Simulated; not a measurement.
# NiYSn, PBE: a self-consistent calculation at fixed positions

Program: an electronic-structure code (development build), plane waves with its own PAW datasets. The cell is a known structure type with other elements put in, then strained and with its atoms displaced. It was generated, and needn't be a real material.

## Input

Lengths are in Å, energies in eV and positions fractional. Keys for the starting density, mixing and convergence are left out.

```yaml
crystal:
  lattice:
    - [0.171231, 3.251589, 3.35234]
    - [3.261106, 0.153639, 3.369931]
    - [3.431485, 3.43956, -0.01674]
  atoms:
    - { symbol: Ni, position: [0.514634, 0.48654, 0.494465] }
    - { symbol: "Y", position: [0.251395, 0.257534, 0.272418] }
    - { symbol: Sn, position: [0.996759, 0.00149, 0.996545] }
kpoints:
  mp_grid: { grid: [5, 5, 5], shift: [0.5, 0.5, 0.0] }
magnetization:
  spin_polarized: false
scf:
  occupations: { method: fermi_dirac }
  lower_state_search: "off"
hamiltonian:
  pseudopotentials: { kind: paw }
  xc: pbe
basis:
  ecutwfc: 420
```

## Result

- Free energy: -15711.6706 eV per cell, -5237.2235 eV per atom (its zero depends on the PAW datasets)
- Energy extrapolated to zero smearing: -15711.6292 eV per cell
- Valence electrons: 43
- k-points at the start of the run: 63
- Spin: not polarised

Electrons near each atom are the smooth valence density's integral over a sphere (radii in Å: Ni 1.38, Y 1.40, Sn 1.40). The spheres may overlap, only waves up to 11 Å⁻¹ are summed, and the values aren't ionic charges.

| Atom | Electrons |
|---|---|
| Ni 1 | 17.34 |
| Y 2 | 9.12 |
| Sn 3 | 12.40 |

Long-wave Fourier components of the smooth valence density, as its integral over the cell times exp(-iG·r), in electrons:

| h k l | d, Å | Re | Im |
|---|---|---|---|
| 0 0 1 | 3.954 | -6.18 | -7.09 |
| 1 1 1 | 3.928 | -3.87 | 6.58 |
| 0 1 0 | 3.683 | -5.56 | -7.73 |
| 1 0 0 | 3.657 | -5.31 | -4.78 |
| 1 1 0 | 3.369 | 17.3 | 0.33 |
| 1 0 1 | 3.255 | 17.1 | 0.43 |
| 0 1 1 | 3.247 | 17.0 | 2.89 |
| 1 1 2 | 2.429 | 22.5 | -0.21 |
| 0 1 -1 | 2.353 | 22.0 | 0.76 |
| 1 2 1 | 2.339 | 21.7 | 0.56 |
| 1 0 -1 | 2.337 | 21.7 | -1.00 |
| 2 1 1 | 2.329 | 21.7 | -1.18 |
| 1 -1 0 | 2.188 | 20.3 | -1.68 |
| 1 1 -1 | 2.044 | -5.11 | -2.50 |

This state isn't known to be the ground state.
